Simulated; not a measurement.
# Pr4AuP4O2, LDA: a self-consistent calculation at fixed positions

Program: an electronic-structure code (development build), plane waves with its own PAW datasets. The cell is a crystal's, with a point defect. It was generated, and needn't be a real material.

## Input

Lengths are in Å, energies in eV and positions fractional. Keys for the starting density, mixing and convergence are left out.

```yaml
crystal:
  lattice:
    - [-0.001848, 4.256888, 0.01967]
    - [7.590583, -2.13173, 0.036273]
    - [-1.075723, 2.093958, -7.593202]
  atoms:
    - { symbol: Pr, position: [0.140275, 0.956507, 0.692194] }
    - { symbol: Pr, position: [0.918279, 0.046731, 0.290764] }
    - { symbol: Pr, position: [0.181432, 0.621984, 0.264132] }
    - { symbol: Pr, position: [0.818433, 0.393604, 0.726776] }
    - { symbol: Au, position: [0.417662, 0.700339, 0.866094] }
    - { symbol: P, position: [0.132239, 0.265722, 0.968014] }
    - { symbol: P, position: [0.855146, 0.728349, 0.022803] }
    - { symbol: P, position: [0.54573, 0.633431, 0.544987] }
    - { symbol: P, position: [0.510827, 0.348266, 0.452215] }
    - { symbol: O, position: [0.295667, 0.921715, 0.37646] }
    - { symbol: O, position: [0.730417, 0.08296, 0.630833] }
kpoints:
  mp_grid: { grid: [5, 3, 3], shift: [0.5, 0.5, 0.0] }
magnetization:
  spin_polarized: false
scf:
  occupations: { method: fermi_dirac, width: 0.1001 }
  lower_state_search: "off"
hamiltonian:
  pseudopotentials: { kind: paw }
  xc: lda
basis:
  ecutwfc: 420
```

## Result

- Free energy: -43899.1877 eV per cell, -3990.8352 eV per atom (its zero depends on the PAW datasets)
- Energy extrapolated to zero smearing: -43898.3088 eV per cell
- Valence electrons: 103
- k-points at the start of the run: 23
- Spin: not polarised

Electrons near each atom are the smooth valence density's integral over a sphere (radii in Å: Pr 1.40, Au 1.40, P 1.39, O 0.95). The spheres may overlap, only waves up to 11 Å⁻¹ are summed, and the values aren't ionic charges.

| Atom | Electrons |
|---|---|
| Pr 1 | 10.38 |
| Pr 2 | 10.34 |
| Pr 3 | 10.41 |
| Pr 4 | 10.42 |
| Au 5 | 18.05 |
| P 6 | 4.27 |
| P 7 | 4.65 |
| P 8 | 4.68 |
| P 9 | 4.55 |
| O 10 | 5.62 |
| O 11 | 5.58 |

Long-wave Fourier components of the smooth valence density, as its integral over the cell times exp(-iG·r), in electrons:

| h k l | d, Å | Re | Im |
|---|---|---|---|
| 0 0 1 | 7.596 | -5.38 | 13.0 |
| 0 1 0 | 7.508 | 2.94 | 16.6 |
| 0 1 -1 | 5.778 | -10.1 | 15.3 |
| 0 1 1 | 4.988 | -10.8 | 5.92 |
| 1 0 0 | 4.001 | 1.85 | -7.87 |
| 1 -1 1 | 3.987 | 2.58 | 7.98 |
| 1 -1 0 | 3.926 | -7.40 | 11.3 |
| 1 0 1 | 3.905 | -8.09 | -14.9 |
| 0 0 2 | 3.798 | -18.5 | 12.1 |
| 0 2 0 | 3.754 | 1.97 | -8.88 |
| 0 1 -2 | 3.608 | 10.0 | 2.84 |
| 0 2 -1 | 3.580 | -10.7 | 0.83 |
| 1 0 -1 | 3.262 | 2.59 | 4.99 |
| 1 1 0 | 3.236 | 25.3 | -11.4 |

This state isn't known to be the ground state.
